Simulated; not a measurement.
# Be2Br4, revPBE0: a self-consistent calculation at fixed positions

Program: an electronic-structure code (development build), plane waves with its own PAW datasets. The cell is a known structure type with other elements put in, at an estimated volume. It was generated, and needn't be a real material.

## Input

Lengths are in Å, energies in eV and positions fractional. Keys for the starting density, mixing and convergence are left out.

```yaml
crystal:
  lattice:
    - [3.67172, 0.0, 0.0]
    - [0.0, 3.67172, 0.0]
    - [0.0, 0.0, 10.415987]
  atoms:
    - { symbol: Be, position: [0.0, 0.0, 0.0] }
    - { symbol: Be, position: [0.5, 0.5, 0.5] }
    - { symbol: Br, position: [0.0, 0.5, 0.139] }
    - { symbol: Br, position: [0.0, 0.5, 0.639] }
    - { symbol: Br, position: [0.5, 0.0, 0.361] }
    - { symbol: Br, position: [0.5, 0.0, 0.861] }
kpoints:
  mp_grid: { grid: [4, 4, 1], shift: [0, 0, 0] }
magnetization:
  spin_polarized: false
scf:
  occupations: { method: fermi_dirac, width: 0.0715 }
hamiltonian:
  pseudopotentials: { kind: paw }
  xc: revpbe0
basis:
  ecutwfc: 420
```

## Result

The hybrid ran on the mesh above. Its free energy and density were then corrected to a 5×5×2 mesh, by adding the change that a revPBE run showed between the two meshes.

- Free energy: -11345.3989 eV per cell, -1890.8998 eV per atom (its zero depends on the PAW datasets)
- Valence electrons: 32
- k-points at the start of the run: 6
- Spin: not polarised

Electrons near each atom are the smooth valence density's integral over a sphere (radii in Å: Be 1.31, Br 1.40). The spheres may overlap, only waves up to 11 Å⁻¹ are summed, and the values aren't ionic charges.

| Atom | Electrons |
|---|---|
| Be 1 | 1.63 |
| Be 2 | 1.63 |
| Br 3 | 6.13 |
| Br 4 | 6.13 |
| Br 5 | 6.13 |
| Br 6 | 6.13 |

Long-wave Fourier components of the smooth valence density, as its integral over the cell times exp(-iG·r), in electrons:

| h k l | d, Å | Re | Im |
|---|---|---|---|
| 0 0 2 | 5.208 | -1.27 | 0.00 |
| 0 1 1 | 3.463 | 1.08 | 0.00 |
| 0 1 -1 | 3.463 | 1.08 | 0.00 |
| 1 0 1 | 3.463 | 1.08 | 0.00 |
| 1 0 -1 | 3.463 | 1.08 | 0.00 |
| 0 1 2 | 3.001 | 0.00 | 11.3 |
| 0 1 -2 | 3.001 | 0.00 | -11.3 |
| 1 0 2 | 3.001 | 0.00 | -11.3 |
| 1 0 -2 | 3.001 | 0.00 | 11.3 |
| 0 0 4 | 2.604 | -7.48 | 0.00 |
| 1 1 0 | 2.596 | -7.73 | 0.00 |
| 1 -1 0 | 2.596 | -7.73 | 0.00 |
| 0 1 3 | 2.523 | 0.54 | 0.00 |
| 0 1 -3 | 2.523 | 0.54 | 0.00 |

This state isn't known to be the ground state.
